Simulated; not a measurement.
# CeS, r2SCAN with spin-orbit coupling: a self-consistent calculation at fixed positions

Program: an electronic-structure code (development build), plane waves with its own PAW datasets. The cell is a known structure type with other elements put in, at an estimated volume. It was generated, and needn't be a real material.

## Input

Lengths are in Å, energies in eV and positions fractional. Keys for the starting density, mixing and convergence are left out.

```yaml
crystal:
  lattice:
    - [0.0, 2.956356, 2.956356]
    - [2.956356, 0.0, 2.956356]
    - [2.956356, 2.956356, 0.0]
  atoms:
    - { symbol: Ce, position: [0.5, 0.5, 0.5], spin: 1, spin_axis: [0.70711, 0.70711, 0.0] }
    - { symbol: S, position: [0.0, 0.0, 0.0] }
kpoints:
  mp_grid: { grid: [5, 5, 5], shift: [0.0, 0.0, 0.0] }
magnetization:
  noncollinear: true
  spin_orbit: true
scf:
  occupations: { method: fermi_dirac, width: 0.0333 }
hamiltonian:
  pseudopotentials: { kind: paw_fr }
  xc: r2scan
basis:
  ecutwfc: 500
```

## Result

- Free energy: -7485.2597 eV per cell, -3742.6299 eV per atom (its zero depends on the PAW datasets)
- Energy extrapolated to zero smearing: -7485.2577 eV per cell
- Valence electrons: 18
- k-points at the start of the run: 27
- Spin: spinor wavefunctions
- Total spin moment of the cell: about (0.8, 0.8, 0.0) μB

Electrons near each atom are the smooth valence density's integral over a sphere (radii in Å: Ce 1.40, S 1.32). The spheres may overlap, only waves up to 11 Å⁻¹ are summed, and the values aren't ionic charges. The spin moments are the program's own, under a smooth weight round each atom that overlaps its neighbours', so an atom can show some of a neighbour's spin and they needn't add up to the total.

| Atom | Electrons | Spin moment (x, y, z), μB |
|---|---|---|
| Ce 1 | 9.31 | 0.69, 0.69, 0.00 |
| S 2 | 5.44 | -0.01, -0.01, 0.00 |

Long-wave Fourier components of the smooth valence density, as its integral over the cell times exp(-iG·r), in electrons:

| h k l | d, Å | Re | Im |
|---|---|---|---|
| 0 1 0 | 3.414 | -2.33 | 0.00 |
| 1 0 0 | 3.414 | -2.33 | 0.00 |
| 1 1 1 | 3.414 | -2.33 | 0.00 |
| 0 0 1 | 3.414 | -2.33 | 0.00 |
| 0 1 1 | 2.956 | 7.08 | 0.00 |
| 1 0 1 | 2.956 | 7.08 | 0.00 |
| 1 1 0 | 2.956 | 7.08 | 0.00 |
| 1 1 2 | 2.091 | 2.87 | 0.00 |
| 1 -1 0 | 2.091 | 2.87 | 0.00 |
| 0 1 -1 | 2.091 | 2.87 | 0.00 |
| 1 0 -1 | 2.091 | 2.87 | 0.00 |
| 1 2 1 | 2.091 | 2.87 | 0.00 |
| 2 1 1 | 2.091 | 2.87 | 0.00 |
| 0 2 1 | 1.783 | -0.49 | 0.00 |

This state isn't known to be the ground state. An open f shell has many self-consistent states, and a run often ends in a higher one.
